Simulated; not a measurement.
# Cd2Au2S4Cs2, a composed functional: a self-consistent calculation at fixed positions

Program: an electronic-structure code (development build), plane waves with its own PAW datasets. The cell is strained, with displaced atoms. It was generated, and needn't be a real material.

## Input

Lengths are in Å, energies in eV and positions fractional. Keys for the starting density, mixing and convergence are left out.

```yaml
crystal:
  lattice:
    - [6.564008, 0.058894, -0.096452]
    - [3.219136, -6.792208, -0.019203]
    - [0.088447, 0.024932, -5.849313]
  atoms:
    - { symbol: Cd, position: [0.75287, 0.997391, 0.506101] }
    - { symbol: Cd, position: [0.244748, 0.999738, 0.502833] }
    - { symbol: Au, position: [0.503331, 0.999467, 0.991502] }
    - { symbol: Au, position: [0.994191, 0.00374, 0.000559] }
    - { symbol: S, position: [0.619279, 0.782201, 0.715229] }
    - { symbol: S, position: [0.8941, 0.213564, 0.71633] }
    - { symbol: S, position: [0.391365, 0.212954, 0.29604] }
    - { symbol: S, position: [0.102804, 0.785641, 0.282819] }
    - { symbol: Cs, position: [0.251171, 0.505469, 0.772943] }
    - { symbol: Cs, position: [0.758209, 0.495899, 0.226616] }
kpoints:
  mp_grid: { grid: [3, 3, 3], shift: [0.5, 0.0, 0.0] }
magnetization:
  spin_polarized: false
scf:
  occupations: { method: fermi_dirac }
  lower_state_search: "off"
hamiltonian:
  pseudopotentials: { kind: paw }
  xc:
    exchange: { pbe: { weight: 1.0, kappa: 1.104, mu: 0.1744 } }
    correlation: pbesol
basis:
  ecutwfc: 420
```

## Result

- Free energy: -57530.0563 eV per cell, -5753.0056 eV per atom (its zero depends on the PAW datasets)
- Energy extrapolated to zero smearing: -57530.0563 eV per cell
- Valence electrons: 120
- k-points at the start of the run: 14
- Spin: not polarised

Electrons near each atom are the smooth valence density's integral over a sphere (radii in Å: Cd 1.40, Au 1.40, S 1.32, Cs 1.40). The spheres may overlap, only waves up to 11 Å⁻¹ are summed, and the values aren't ionic charges.

| Atom | Electrons |
|---|---|
| Cd 1 | 18.87 |
| Cd 2 | 18.83 |
| Au 3 | 18.10 |
| Au 4 | 18.14 |
| S 5 | 5.57 |
| S 6 | 5.57 |
| S 7 | 5.47 |
| S 8 | 5.52 |
| Cs 9 | 6.70 |
| Cs 10 | 6.70 |

Long-wave Fourier components of the smooth valence density, as its integral over the cell times exp(-iG·r), in electrons:

| h k l | d, Å | Re | Im |
|---|---|---|---|
| 0 1 0 | 6.821 | 61.4 | 0.08 |
| 1 0 0 | 5.955 | 1.56 | 1.27 |
| 1 1 0 | 5.872 | 0.42 | 0.76 |
| 0 0 1 | 5.847 | -4.90 | 1.90 |
| 0 1 -1 | 4.457 | -4.67 | -1.88 |
| 0 1 1 | 4.421 | -5.17 | 1.29 |
| 1 0 1 | 4.237 | -1.12 | -0.08 |
| 1 1 1 | 4.192 | -0.60 | -0.35 |
| 1 0 -1 | 4.110 | 0.04 | 1.97 |
| 1 1 -1 | 4.096 | 0.13 | 0.80 |
| 1 -1 0 | 3.769 | 0.97 | 0.98 |
| 1 2 0 | 3.706 | -0.26 | 0.01 |
| 0 2 0 | 3.410 | 50.7 | -0.27 |
| 2 1 0 | 3.280 | 15.9 | -1.17 |

This state isn't known to be the ground state.
